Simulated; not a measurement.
# SmFe5, PBE: a self-consistent calculation at fixed positions

Program: an electronic-structure code (development build), plane waves with its own PAW datasets. The cell is disordered. It was generated, and needn't be a real material.

## Input

Lengths are in Å, energies in eV and positions fractional. Keys for the starting density, mixing and convergence are left out.

```yaml
crystal:
  lattice:
    - [5.151443, -0.183279, -0.086462]
    - [-0.949962, 4.66165, -0.075354]
    - [-0.132569, -0.28764, 3.984008]
  atoms:
    - { symbol: Sm, position: [0.517838, 0.511631, 0.053576] }
    - { symbol: Fe, position: [0.590101, 0.101302, 0.477783] }
    - { symbol: Fe, position: [0.056029, 0.713979, 0.24826] }
    - { symbol: Fe, position: [0.051269, 0.332965, 0.580512] }
    - { symbol: Fe, position: [0.823725, 0.063522, 0.993742] }
    - { symbol: Fe, position: [0.223103, 0.963363, 0.797282] }
kpoints:
  mp_grid: { grid: [4, 4, 5], shift: [0.0, 0.0, 0.0] }
magnetization:
  spin_polarized: false
scf:
  occupations: { method: fermi_dirac }
  lower_state_search: "off"
hamiltonian:
  pseudopotentials: { kind: paw }
  xc: pbe
basis:
  ecutwfc: 420
```

## Result

- Free energy: -30638.5971 eV per cell, -5106.4328 eV per atom (its zero depends on the PAW datasets)
- Energy extrapolated to zero smearing: -30638.1086 eV per cell
- Valence electrons: 96
- k-points at the start of the run: 42
- Spin: not polarised

Electrons near each atom are the smooth valence density's integral over a sphere (radii in Å: Sm 1.40, Fe 1.40). The spheres may overlap, only waves up to 11 Å⁻¹ are summed, and the values aren't ionic charges.

| Atom | Electrons |
|---|---|
| Sm 1 | 13.86 |
| Fe 2 | 15.81 |
| Fe 3 | 15.72 |
| Fe 4 | 15.76 |
| Fe 5 | 15.90 |
| Fe 6 | 15.89 |

Long-wave Fourier components of the smooth valence density, as its integral over the cell times exp(-iG·r), in electrons:

| h k l | d, Å | Re | Im |
|---|---|---|---|
| 1 0 0 | 5.001 | 10.9 | -1.62 |
| 0 1 0 | 4.606 | 15.2 | -8.03 |
| 0 0 1 | 3.975 | 2.98 | 0.86 |
| 1 -1 0 | 3.881 | -11.8 | 0.50 |
| 1 0 -1 | 3.220 | -12.3 | 4.22 |
| 0 1 -1 | 3.159 | -12.0 | -0.04 |
| 1 1 0 | 3.045 | 10.5 | 9.83 |
| 1 0 1 | 3.013 | 7.09 | 5.63 |
| 0 1 1 | 2.879 | 14.2 | 24.2 |
| 1 -1 1 | 2.813 | 16.3 | 1.93 |
| 1 -1 -1 | 2.741 | 24.9 | -4.44 |
| 1 1 -1 | 2.547 | 2.81 | 2.01 |
| 2 0 0 | 2.500 | 11.3 | -18.6 |
| 2 -1 0 | 2.457 | -23.3 | 4.18 |

This state isn't known to be the ground state.
